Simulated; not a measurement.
# Yb4Se4, PBE: a self-consistent calculation at fixed positions

Program: an electronic-structure code (development build), plane waves with its own PAW datasets. The cell is strained, with displaced atoms. It was generated, and needn't be a real material.

## Input

Lengths are in Å, energies in eV and positions fractional. Keys for the starting density, mixing and convergence are left out.

```yaml
crystal:
  lattice:
    - [-2.993827, 5.934722, 3.005084]
    - [2.94327, -2.950182, 5.925254]
    - [3.024347, 2.992349, -0.019455]
  atoms:
    - { symbol: Yb, position: [0.250057, 0.392249, 0.912256] }
    - { symbol: Yb, position: [0.255731, 0.911484, 0.341045] }
    - { symbol: Yb, position: [0.775223, 0.12916, 0.620466] }
    - { symbol: Yb, position: [0.788207, 0.607517, 0.101113] }
    - { symbol: Se, position: [0.032045, 0.965117, 0.968783] }
    - { symbol: Se, position: [0.988077, 0.482106, 0.506319] }
    - { symbol: Se, position: [0.462352, 0.764676, 0.770053] }
    - { symbol: Se, position: [0.509142, 0.287613, 0.184729] }
kpoints:
  mp_grid: { grid: [3, 3, 5], shift: [0.0, 0.0, 0.0] }
magnetization:
  spin_polarized: false
scf:
  occupations: { method: fermi_dirac }
  lower_state_search: "off"
hamiltonian:
  pseudopotentials: { kind: paw }
  xc: pbe
basis:
  ecutwfc: 420
```

## Result

- Free energy: -77070.4052 eV per cell, -9633.8006 eV per atom (its zero depends on the PAW datasets)
- Energy extrapolated to zero smearing: -77070.3010 eV per cell
- Valence electrons: 160
- k-points at the start of the run: 23
- Spin: not polarised

Electrons near each atom are the smooth valence density's integral over a sphere (radii in Å: Yb 1.40, Se 1.40). The spheres may overlap, only waves up to 11 Å⁻¹ are summed, and the values aren't ionic charges.

| Atom | Electrons |
|---|---|
| Yb 1 | 22.08 |
| Yb 2 | 22.13 |
| Yb 3 | 22.03 |
| Yb 4 | 22.08 |
| Se 5 | 15.21 |
| Se 6 | 15.23 |
| Se 7 | 15.11 |
| Se 8 | 15.17 |

Long-wave Fourier components of the smooth valence density, as its integral over the cell times exp(-iG·r), in electrons:

| h k l | d, Å | Re | Im |
|---|---|---|---|
| 0 1 0 | 7.142 | -2.87 | -2.43 |
| 1 0 0 | 6.907 | 7.92 | -5.39 |
| 1 -1 0 | 5.441 | -5.73 | -9.18 |
| 1 1 0 | 4.596 | 4.18 | -5.41 |
| 0 0 1 | 4.082 | 14.0 | -0.27 |
| 1 0 1 | 4.050 | -9.19 | -6.02 |
| 0 1 1 | 3.616 | -11.7 | 6.79 |
| 1 -1 1 | 3.605 | -8.42 | -14.1 |
| 0 2 0 | 3.571 | 15.0 | 13.9 |
| 0 1 -1 | 3.476 | -24.1 | 2.38 |
| 2 0 0 | 3.454 | -22.9 | 16.3 |
| 1 1 1 | 3.446 | -22.6 | 15.2 |
| 1 -2 0 | 3.414 | -23.9 | -0.55 |
| 2 -1 0 | 3.336 | 3.92 | -11.1 |

This state isn't known to be the ground state.
